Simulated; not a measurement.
# Pd3Pr3In3, PBEsol: a self-consistent calculation at fixed positions

Program: an electronic-structure code (development build), plane waves with its own PAW datasets. The cell is a known structure type with other elements put in, then strained and with its atoms displaced. It was generated, and needn't be a real material.

## Input

Lengths are in Å, energies in eV and positions fractional. Keys for the starting density, mixing and convergence are left out.

```yaml
crystal:
  lattice:
    - [7.737282, 0.158497, -0.110858]
    - [-3.731378, 6.556232, -0.000423]
    - [-0.060396, -0.035136, 4.179238]
  atoms:
    - { symbol: Pd, position: [0.323844, 0.664905, 0.016064] }
    - { symbol: Pd, position: [0.665444, 0.328907, 0.966205] }
    - { symbol: Pd, position: [0.013735, 0.993999, 0.495037] }
    - { symbol: Pr, position: [0.571128, 0.003671, 0.513722] }
    - { symbol: Pr, position: [0.418437, 0.425362, 0.520649] }
    - { symbol: Pr, position: [0.010588, 0.596695, 0.489087] }
    - { symbol: In, position: [0.25244, 0.010995, 0.973816] }
    - { symbol: In, position: [0.760526, 0.759582, 0.058036] }
    - { symbol: In, position: [0.029968, 0.250427, 0.026016] }
kpoints:
  mp_grid: { grid: [3, 3, 4], shift: [0.0, 0.5, 0.0] }
magnetization:
  spin_polarized: false
scf:
  occupations: { method: fermi_dirac }
  lower_state_search: "off"
hamiltonian:
  pseudopotentials: { kind: paw }
  xc: pbesol
basis:
  ecutwfc: 420
```

## Result

- Free energy: -57825.4448 eV per cell, -6425.0494 eV per atom (its zero depends on the PAW datasets)
- Energy extrapolated to zero smearing: -57824.7492 eV per cell
- Valence electrons: 132
- k-points at the start of the run: 19
- Spin: not polarised

Electrons near each atom are the smooth valence density's integral over a sphere (radii in Å: Pd 1.40, Pr 1.40, In 1.40). The spheres may overlap, only waves up to 11 Å⁻¹ are summed, and the values aren't ionic charges.

| Atom | Electrons |
|---|---|
| Pd 1 | 17.30 |
| Pd 2 | 17.25 |
| Pd 3 | 17.39 |
| Pr 4 | 10.39 |
| Pr 5 | 10.40 |
| Pr 6 | 10.40 |
| In 7 | 11.61 |
| In 8 | 11.54 |
| In 9 | 11.53 |

Long-wave Fourier components of the smooth valence density, as the integral over the cell of the density times exp(-iG·r), in electrons:

| h k l | d, Å | Re | Im |
|---|---|---|---|
| 1 0 0 | 6.800 | 4.24 | -5.47 |
| 0 1 0 | 6.631 | 4.69 | 0.51 |
| 1 -1 0 | 6.563 | 4.87 | -3.17 |
| 0 0 1 | 4.178 | 17.7 | -1.08 |
| 1 1 0 | 3.907 | 21.2 | -1.76 |
| 2 -1 0 | 3.865 | 27.4 | 2.60 |
| 1 -2 0 | 3.772 | 22.7 | -6.08 |
| 1 0 -1 | 3.613 | -12.2 | 4.00 |
| 0 1 -1 | 3.560 | -18.1 | -2.66 |
| 1 -1 -1 | 3.550 | -17.1 | 5.51 |
| 0 1 1 | 3.509 | -6.00 | -1.92 |
| 1 0 1 | 3.508 | -10.6 | -5.28 |
| 1 -1 1 | 3.499 | -5.65 | -1.76 |
| 2 0 0 | 3.400 | 3.83 | -5.21 |

This state isn't known to be the ground state. Spin polarisation was switched off, and a magnetic state may lie much lower.
